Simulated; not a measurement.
# SmZn, PBE: a self-consistent calculation at fixed positions

Program: an electronic-structure code (development build), plane waves with its own PAW datasets. The cell is a known structure type with other elements put in, then strained and with its atoms displaced. It was generated, and needn't be a real material.

## Input

Lengths are in Å, energies in eV and positions fractional. Keys for the starting density, mixing and convergence are left out.

```yaml
crystal:
  lattice:
    - [-0.030868, 2.969206, 2.843075]
    - [2.939323, -0.02695, 2.839157]
    - [2.991977, 3.017942, -0.079604]
  atoms:
    - { symbol: Sm, position: [0.094222, 0.001353, 0.003504] }
    - { symbol: Zn, position: [0.602145, 0.441122, 0.503955] }
kpoints:
  mp_grid: { grid: [5, 5, 5], shift: [0.5, 0.5, 0.0] }
magnetization:
  spin_polarized: false
scf:
  occupations: { method: fermi_dirac }
  lower_state_search: "off"
hamiltonian:
  pseudopotentials: { kind: paw }
  xc: pbe
basis:
  ecutwfc: 420
```

## Result

- Free energy: -11558.8508 eV per cell, -5779.4254 eV per atom (its zero depends on the PAW datasets)
- Energy extrapolated to zero smearing: -11558.4218 eV per cell
- Valence electrons: 28
- k-points at the start of the run: 63
- Spin: not polarised

Electrons near each atom are the smooth valence density's integral over a sphere (radii in Å: Sm 1.40, Zn 1.40). The spheres may overlap, only waves up to 11 Å⁻¹ are summed, and the values aren't ionic charges.

| Atom | Electrons |
|---|---|
| Sm 1 | 13.71 |
| Zn 2 | 11.32 |

Long-wave Fourier components of the smooth valence density, as its integral over the cell times exp(-iG·r), in electrons:

| h k l | d, Å | Re | Im |
|---|---|---|---|
| 0 0 1 | 3.482 | 0.74 | 0.01 |
| 1 0 0 | 3.407 | 0.81 | -0.01 |
| 0 1 0 | 3.400 | 1.28 | -3.37 |
| 1 1 1 | 3.357 | -0.80 | -2.99 |
| 1 0 1 | 3.006 | 13.6 | -10.2 |
| 0 1 1 | 2.980 | 16.4 | 2.60 |
| 1 1 0 | 2.879 | 14.7 | -6.85 |
| 1 1 2 | 2.124 | 10.9 | -5.54 |
| 1 -1 0 | 2.109 | 8.23 | -8.72 |
| 0 1 -1 | 2.107 | 11.7 | 2.61 |
| 1 0 -1 | 2.101 | 10.1 | -6.84 |
| 2 1 1 | 2.053 | 5.71 | -10.3 |
| 1 2 1 | 2.042 | 10.7 | -2.70 |
| 1 0 2 | 1.826 | -1.02 | 1.15 |

This state isn't known to be the ground state.
